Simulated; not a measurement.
# KMn, r2SCAN: a self-consistent calculation at fixed positions

Program: an electronic-structure code (development build), plane waves with its own PAW datasets. The cell is a known structure type with other elements put in, at an estimated volume. It was generated, and needn't be a real material.

## Input

Lengths are in Å, energies in eV and positions fractional. Keys for the starting density, mixing and convergence are left out.

```yaml
crystal:
  lattice:
    - [0.0, 3.002368, 3.002368]
    - [3.002368, 0.0, 3.002368]
    - [3.002368, 3.002368, 0.0]
  atoms:
    - { symbol: K, position: [0.0, 0.0, 0.0] }
    - { symbol: Mn, position: [0.5, 0.5, 0.5] }
kpoints:
  mp_grid: { grid: [5, 5, 5], shift: [0.0, 0.0, 0.0] }
magnetization:
  spin_polarized: false
scf:
  occupations: { method: methfessel_paxton, width: 0.0549 }
  lower_state_search: "off"
hamiltonian:
  pseudopotentials: { kind: paw }
  xc: r2scan
basis:
  ecutwfc: 500
```

## Result

- Free energy: -5439.2599 eV per cell, -2719.6299 eV per atom (its zero depends on the PAW datasets)
- Energy extrapolated to zero smearing: -5439.2597 eV per cell
- Valence electrons: 24
- k-points at the start of the run: 10
- Spin: not polarised

Electrons near each atom are the smooth valence density's integral over a sphere (radii in Å: K 1.40, Mn 1.40). The spheres may overlap, only waves up to 11 Å⁻¹ are summed, and the values aren't ionic charges.

| Atom | Electrons |
|---|---|
| K 1 | 7.98 |
| Mn 2 | 13.94 |

Long-wave Fourier components of the smooth valence density, as its integral over the cell times exp(-iG·r), in electrons:

| h k l | d, Å | Re | Im |
|---|---|---|---|
| 0 0 1 | 3.467 | -5.59 | 0.00 |
| 0 1 0 | 3.467 | -5.59 | 0.00 |
| 1 0 0 | 3.467 | -5.59 | 0.00 |
| 1 1 1 | 3.467 | -5.59 | 0.00 |
| 0 1 1 | 3.002 | 15.4 | 0.00 |
| 1 0 1 | 3.002 | 15.4 | 0.00 |
| 1 1 0 | 3.002 | 15.4 | 0.00 |
| 0 1 -1 | 2.123 | 11.4 | 0.00 |
| 1 0 -1 | 2.123 | 11.4 | 0.00 |
| 1 1 2 | 2.123 | 11.4 | 0.00 |
| 1 2 1 | 2.123 | 11.4 | 0.00 |
| 1 -1 0 | 2.123 | 11.4 | 0.00 |
| 2 1 1 | 2.123 | 11.4 | 0.00 |
| 0 1 2 | 1.810 | -4.47 | 0.00 |

A later search on this cell and these settings reached a state 235 meV per atom lower, so the state above isn't the ground state.
